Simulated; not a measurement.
# Cu2Cr3Se8, r2SCAN: a self-consistent calculation at fixed positions

Program: an electronic-structure code (development build), plane waves with its own PAW datasets. The cell is a crystal's, with a point defect. It was generated, and needn't be a real material.

## Input

Lengths are in Å, energies in eV and positions fractional. Keys for the starting density, mixing and convergence are left out.

```yaml
crystal:
  lattice:
    - [0.060731, 5.079384, 5.379742]
    - [5.092875, 0.092642, 5.34783]
    - [5.221794, 5.176391, -0.036276]
  atoms:
    - { symbol: Cu, position: [0.133597, 0.129044, 0.115669] }
    - { symbol: Cu, position: [0.880155, 0.875246, 0.880609] }
    - { symbol: Cr, position: [0.497172, 0.50612, 0.502128] }
    - { symbol: Cr, position: [0.510466, 0.494455, 0.997324] }
    - { symbol: Cr, position: [0.509515, 0.987254, 0.495802] }
    - { symbol: Se, position: [0.245713, 0.261193, 0.26113] }
    - { symbol: Se, position: [0.275106, 0.746272, 0.748002] }
    - { symbol: Se, position: [0.255078, 0.265257, 0.723828] }
    - { symbol: Se, position: [0.736858, 0.274467, 0.744818] }
    - { symbol: Se, position: [0.731227, 0.259416, 0.255648] }
    - { symbol: Se, position: [0.751939, 0.739573, 0.739695] }
    - { symbol: Se, position: [0.261636, 0.720981, 0.263567] }
    - { symbol: Se, position: [0.735639, 0.750389, 0.273672] }
kpoints:
  mp_grid: { grid: [3, 3, 3], shift: [0.5, 0.5, 0.5] }
magnetization:
  spin_polarized: false
scf:
  occupations: { method: fermi_dirac }
  lower_state_search: "off"
hamiltonian:
  pseudopotentials: { kind: paw }
  xc: r2scan
basis:
  ecutwfc: 500
```

## Result

- Free energy: -67236.5914 eV per cell, -5172.0455 eV per atom (its zero depends on the PAW datasets)
- Energy extrapolated to zero smearing: -67236.3063 eV per cell
- Valence electrons: 208
- k-points at the start of the run: 14
- Spin: not polarised

Electrons near each atom are the smooth valence density's integral over a sphere (radii in Å: Cu 1.40, Cr 1.40, Se 1.40). The spheres may overlap, only waves up to 11 Å⁻¹ are summed, and the values aren't ionic charges.

| Atom | Electrons |
|---|---|
| Cu 1 | 18.60 |
| Cu 2 | 18.61 |
| Cr 3 | 13.35 |
| Cr 4 | 13.31 |
| Cr 5 | 13.33 |
| Se 6 | 14.96 |
| Se 7 | 15.15 |
| Se 8 | 14.94 |
| Se 9 | 15.07 |
| Se 10 | 15.12 |
| Se 11 | 14.96 |
| Se 12 | 15.03 |
| Se 13 | 15.03 |

Long-wave Fourier components of the smooth valence density, as its integral over the cell times exp(-iG·r), in electrons:

| h k l | d, Å | Re | Im |
|---|---|---|---|
| 0 0 1 | 6.098 | 4.81 | 0.38 |
| 1 1 1 | 6.044 | -4.16 | 1.78 |
| 1 0 0 | 5.941 | -19.9 | 0.28 |
| 0 1 0 | 5.894 | 2.90 | 0.70 |
| 1 1 0 | 5.382 | 11.1 | -0.92 |
| 0 1 1 | 5.124 | -10.6 | -3.02 |
| 1 0 1 | 5.079 | 12.9 | 0.81 |
| 1 0 -1 | 3.735 | 42.7 | -0.74 |
| 0 1 -1 | 3.695 | 22.1 | -1.58 |
| 2 1 1 | 3.693 | -42.3 | 1.84 |
| 1 2 1 | 3.687 | -21.8 | 5.51 |
| 1 1 2 | 3.676 | -21.7 | 2.00 |
| 1 -1 0 | 3.542 | 42.1 | 2.44 |
| 1 1 -1 | 3.237 | 29.7 | -2.04 |

This state isn't known to be the ground state.
